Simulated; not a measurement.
# Gd2TlSe6, PBE: a self-consistent calculation at fixed positions

Program: an electronic-structure code (development build), plane waves with its own PAW datasets. The cell is a known structure type with other elements put in, then strained and with its atoms displaced. It was generated, and needn't be a real material.

## Input

Lengths are in Å, energies in eV and positions fractional. Keys for the starting density, mixing and convergence are left out.

```yaml
crystal:
  lattice:
    - [-0.011832, 5.676328, 0.005718]
    - [4.072799, -0.008606, 0.02168]
    - [1.972385, 2.822714, -10.928101]
  atoms:
    - { symbol: Gd, position: [0.315601, 0.82386, 0.345091] }
    - { symbol: Gd, position: [0.667523, 0.178923, 0.643293] }
    - { symbol: Tl, position: [0.979109, 0.011759, 0.997138] }
    - { symbol: Se, position: [0.223333, 0.177092, 0.538878] }
    - { symbol: Se, position: [0.799265, 0.777482, 0.460216] }
    - { symbol: Se, position: [0.656351, 0.406258, 0.206798] }
    - { symbol: Se, position: [0.163796, 0.408933, 0.197016] }
    - { symbol: Se, position: [0.36076, 0.584482, 0.791246] }
    - { symbol: Se, position: [0.883413, 0.594694, 0.776853] }
kpoints:
  mp_grid: { grid: [4, 5, 2], shift: [0.5, 0.0, 0.5] }
magnetization:
  spin_polarized: false
scf:
  occupations: { method: fermi_dirac }
  lower_state_search: "off"
hamiltonian:
  pseudopotentials: { kind: paw }
  xc: pbe
basis:
  ecutwfc: 420
```

## Result

- Free energy: -62917.6419 eV per cell, -6990.8491 eV per atom (its zero depends on the PAW datasets)
- Energy extrapolated to zero smearing: -62916.8531 eV per cell
- Valence electrons: 145
- k-points at the start of the run: 20
- Spin: not polarised

Electrons near each atom are the smooth valence density's integral over a sphere (radii in Å: Gd 1.40, Tl 1.40, Se 1.40). The spheres may overlap, only waves up to 11 Å⁻¹ are summed, and the values aren't ionic charges.

| Atom | Electrons |
|---|---|
| Gd 1 | 15.80 |
| Gd 2 | 15.81 |
| Tl 3 | 11.12 |
| Se 4 | 14.93 |
| Se 5 | 14.96 |
| Se 6 | 14.84 |
| Se 7 | 14.86 |
| Se 8 | 14.86 |
| Se 9 | 14.84 |

Long-wave Fourier components of the smooth valence density, as its integral over the cell times exp(-iG·r), in electrons:

| h k l | d, Å | Re | Im |
|---|---|---|---|
| 0 0 1 | 10.941 | -22.2 | 0.08 |
| 1 0 0 | 5.497 | 4.60 | -1.55 |
| 1 0 1 | 5.492 | -2.11 | 0.59 |
| 0 0 2 | 5.471 | -22.1 | -4.44 |
| 1 0 -1 | 4.484 | 22.6 | -1.58 |
| 1 0 2 | 4.475 | 29.0 | 3.99 |
| 0 1 0 | 4.011 | -14.7 | -0.02 |
| 0 1 1 | 3.996 | -18.3 | -2.38 |
| 0 0 3 | 3.647 | -20.2 | -1.54 |
| 0 1 -1 | 3.572 | -13.4 | -2.02 |
| 0 1 2 | 3.540 | 2.45 | -0.26 |
| 1 0 -2 | 3.469 | 5.25 | 1.03 |
| 1 0 3 | 3.462 | 2.54 | -1.58 |
| 1 -1 0 | 3.316 | 6.94 | -4.59 |

This state isn't known to be the ground state.
